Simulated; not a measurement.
# C8H8Ir6Pb5B2, r2SCAN +U: a self-consistent calculation at fixed positions

Program: an electronic-structure code (development build), plane waves with its own PAW datasets. The cell is a stack of two films. It was generated, and needn't be a real material.

## Input

Lengths are in Å, energies in eV and positions fractional. Keys for the starting density, mixing and convergence are left out.

```yaml
crystal:
  lattice:
    - [5.491906, -0.052877, 0.119075]
    - [-0.780417, 6.587885, -0.039989]
    - [0.231738, -0.038692, 11.082807]
  atoms:
    - { symbol: C, position: [0.00514, 0.264509, 0.026218] }
    - { symbol: C, position: [0.147904, 0.412551, 0.031148] }
    - { symbol: C, position: [0.749102, 0.245676, 0.333274] }
    - { symbol: C, position: [0.400922, 0.415695, 0.334095] }
    - { symbol: C, position: [0.57629, 0.83962, 0.148537] }
    - { symbol: C, position: [0.405574, 0.920457, 0.09168] }
    - { symbol: C, position: [0.753504, 0.754693, 0.0915] }
    - { symbol: C, position: [0.579477, 0.332993, 0.273696] }
    - { symbol: H, position: [0.871513, 0.178549, 0.290296] }
    - { symbol: H, position: [0.291666, 0.478755, 0.286124] }
    - { symbol: H, position: [0.571613, 0.835464, 0.246256] }
    - { symbol: H, position: [0.288359, 0.979959, 0.137292] }
    - { symbol: H, position: [0.87344, 0.677141, 0.139854] }
    - { symbol: H, position: [0.580205, 0.331741, 0.18005] }
    - { symbol: H, position: [0.893861, 0.137112, 0.033193] }
    - { symbol: H, position: [0.278017, 0.521167, 0.029422] }
    - { symbol: Ir, position: [0.590498, 0.910167, 0.881946] }
    - { symbol: Ir, position: [0.07513, 0.533933, 0.751068] }
    - { symbol: Ir, position: [0.585424, 0.03966, 0.476711] }
    - { symbol: Ir, position: [0.088821, 0.912401, 0.883799] }
    - { symbol: Ir, position: [0.584433, 0.538117, 0.749571] }
    - { symbol: Ir, position: [0.086121, 0.030774, 0.477734] }
    - { symbol: Pb, position: [0.828329, 0.15339, 0.699029] }
    - { symbol: Pb, position: [0.831468, 0.665616, 0.518779] }
    - { symbol: Pb, position: [0.32722, 0.86557, 0.667182] }
    - { symbol: Pb, position: [0.330922, 0.258961, 0.888471] }
    - { symbol: Pb, position: [0.344309, 0.359048, 0.557608] }
    - { symbol: B, position: [0.340767, 0.660524, 0.887356] }
    - { symbol: B, position: [0.831172, 0.65822, 0.892369] }
kpoints:
  mp_grid: { grid: [4, 3, 2], shift: [0.5, 0.0, 0.5] }
magnetization:
  spin_polarized: false
scf:
  occupations: { method: fermi_dirac }
  lower_state_search: "off"
hamiltonian:
  pseudopotentials: { kind: paw }
  xc: r2scan
  hubbard:
    projectors: all-electron-ortho-atomic
    sites: [{ species: Ir, l: d, u_eff: 1.68 }]
basis:
  ecutwfc: 500
```

## Result

- Free energy: -133719.0644 eV per cell, -4611.0022 eV per atom (its zero depends on the PAW datasets)
- Energy extrapolated to zero smearing: -133718.8887 eV per cell
- Valence electrons: 218
- k-points at the start of the run: 12
- Spin: not polarised

Electrons near each atom are the smooth valence density's integral over a sphere (radii in Å: C 1.06, H 0.66, Ir 1.40, Pb 1.40, B 1.15). The spheres may overlap, only waves up to 11 Å⁻¹ are summed, and the values aren't ionic charges.

| Atom | Electrons |
|---|---|
| C 1 | 4.75 |
| C 2 | 4.89 |
| C 3 | 4.41 |
| C 4 | 4.41 |
| C 5 | 4.99 |
| C 6 | 4.43 |
| C 7 | 4.28 |
| C 8 | 4.93 |
| H 9 | 1.07 |
| H 10 | 1.07 |
| H 11 | 0.87 |
| H 12 | 1.11 |
| H 13 | 0.92 |
| H 14 | 0.94 |
| H 15 | 0.98 |
| H 16 | 1.05 |
| Ir 17 | 16.24 |
| Ir 18 | 16.28 |
| Ir 19 | 16.02 |
| Ir 20 | 16.32 |
| Ir 21 | 16.29 |
| Ir 22 | 16.01 |
| Pb 23 | 12.10 |
| Pb 24 | 12.03 |
| Pb 25 | 12.29 |
| Pb 26 | 12.43 |
| Pb 27 | 12.20 |
| B 28 | 2.96 |
| B 29 | 2.81 |

Eigenvalues of the Hubbard occupation matrices (for one spin):

- Ir 17 5d: 0.72 0.76 0.78 0.86 0.89
- Ir 18 5d: 0.75 0.78 0.80 0.85 0.90
- Ir 19 5d: 0.65 0.79 0.83 0.88 0.92
- Ir 20 5d: 0.72 0.76 0.81 0.88 0.91
- Ir 21 5d: 0.75 0.77 0.81 0.84 0.90
- Ir 22 5d: 0.75 0.80 0.83 0.88 0.90

Long-wave Fourier components of the smooth valence density, as its integral over the cell times exp(-iG·r), in electrons:

| h k l | d, Å | Re | Im |
|---|---|---|---|
| 0 0 1 | 11.075 | -15.0 | 67.6 |
| 0 1 0 | 6.580 | 20.3 | 2.50 |
| 0 1 -1 | 5.673 | 9.52 | 19.8 |
| 0 1 1 | 5.641 | -16.3 | 6.65 |
| 0 0 2 | 5.537 | 8.87 | 18.9 |
| 1 0 0 | 5.444 | -12.1 | -5.11 |
| 1 0 1 | 4.968 | 11.8 | -3.27 |
| 1 0 -1 | 4.808 | -10.1 | -12.4 |
| 1 -1 0 | 4.483 | 9.26 | 1.05 |
| 0 1 -2 | 4.251 | 31.2 | -20.6 |
| 0 1 2 | 4.223 | 37.5 | 12.3 |
| 1 -1 1 | 4.213 | -2.72 | 8.69 |
| 1 -1 -1 | 4.101 | 0.07 | 13.1 |
| 1 0 2 | 3.965 | 10.1 | -7.82 |

This state isn't known to be the ground state.
